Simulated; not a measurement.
# Sn4F10O2, a composed functional: a self-consistent calculation at fixed positions

Program: an electronic-structure code (development build), plane waves with its own PAW datasets. The cell is a known structure type with other elements put in, at an estimated volume, with no exact symmetry. It was generated, and needn't be a real material.

## Input

Lengths are in Å, energies in eV and positions fractional. Keys for the starting density, mixing and convergence are left out.

```yaml
crystal:
  lattice:
    - [4.5927552, 3.64395933, 0.01884998]
    - [4.3937791, -3.36959237, 0.0456281]
    - [-0.99234038, -3.50235473, -7.34860964]
  atoms:
    - { symbol: Sn, position: [0.705132, 0.040483, 0.696057] }
    - { symbol: Sn, position: [0.321913, 0.943252, 0.338292] }
    - { symbol: Sn, position: [0.994258, 0.479705, 0.525625] }
    - { symbol: Sn, position: [0.531106, 0.480011, 0.002182] }
    - { symbol: F, position: [0.776927, 0.308408, 0.495877] }
    - { symbol: F, position: [0.206463, 0.700398, 0.47892] }
    - { symbol: F, position: [0.137336, 0.38863, 0.74879] }
    - { symbol: F, position: [0.836644, 0.590914, 0.249309] }
    - { symbol: F, position: [0.088931, 0.861982, 0.802765] }
    - { symbol: F, position: [0.34462, 0.690583, 0.194229] }
    - { symbol: F, position: [0.947155, 0.109493, 0.221641] }
    - { symbol: F, position: [0.707119, 0.296046, 0.811607] }
    - { symbol: F, position: [0.631835, 0.820991, 0.848562] }
    - { symbol: F, position: [0.33993, 0.198028, 0.16528] }
    - { symbol: O, position: [0.701825, 0.789055, 0.493265] }
    - { symbol: O, position: [0.328435, 0.168699, 0.519647] }
kpoints:
  mp_grid: { grid: [4, 4, 3], shift: [0.5, 0.5, 0.5] }
magnetization:
  spin_polarized: false
scf:
  occupations: { method: fermi_dirac }
  lower_state_search: "off"
hamiltonian:
  pseudopotentials: { kind: paw }
  xc:
    exchange: { pbe: { weight: 1.0, kappa: 1.216, mu: 0.2594 } }
    correlation: { pbe: { weight: 1.0, beta: 0.0436 } }
basis:
  ecutwfc: 420
```

## Result

- Free energy: -33605.0368 eV per cell, -2100.3148 eV per atom (its zero depends on the PAW datasets)
- Energy extrapolated to zero smearing: -33605.0368 eV per cell
- Valence electrons: 138
- k-points at the start of the run: 24
- Spin: not polarised

Electrons near each atom are the smooth valence density's integral over a sphere (radii in Å: Sn 1.40, F 0.96, O 0.95). The spheres may overlap, only waves up to 11 Å⁻¹ are summed, and the values aren't ionic charges.

| Atom | Electrons |
|---|---|
| Sn 1 | 13.02 |
| Sn 2 | 12.97 |
| Sn 3 | 14.08 |
| Sn 4 | 11.80 |
| F 5 | 6.90 |
| F 6 | 6.80 |
| F 7 | 6.97 |
| F 8 | 6.73 |
| F 9 | 6.71 |
| F 10 | 6.74 |
| F 11 | 6.75 |
| F 12 | 6.82 |
| F 13 | 6.80 |
| F 14 | 6.77 |
| O 15 | 5.77 |
| O 16 | 5.74 |

Long-wave Fourier components of the smooth valence density, as its integral over the cell times exp(-iG·r), in electrons:

| h k l | d, Å | Re | Im |
|---|---|---|---|
| 0 0 1 | 7.355 | -19.7 | 1.44 |
| 1 0 -1 | 5.428 | 1.89 | -1.26 |
| 0 1 0 | 5.170 | -1.65 | -1.25 |
| 1 0 0 | 5.164 | -3.07 | 3.12 |
| 0 1 1 | 4.900 | 2.39 | 0.02 |
| 1 1 0 | 4.451 | -0.92 | -6.36 |
| 1 1 -1 | 4.044 | 43.6 | 4.92 |
| 1 0 -2 | 3.854 | -7.45 | 3.22 |
| 0 1 -1 | 3.776 | -11.2 | -1.53 |
| 0 0 2 | 3.678 | -7.73 | 2.49 |
| 1 1 1 | 3.609 | -2.02 | -0.33 |
| 1 0 1 | 3.580 | -35.0 | 5.23 |
| 1 -1 -1 | 3.502 | 42.1 | 4.40 |
| 0 1 2 | 3.474 | -38.3 | 5.83 |

This state isn't known to be the ground state.
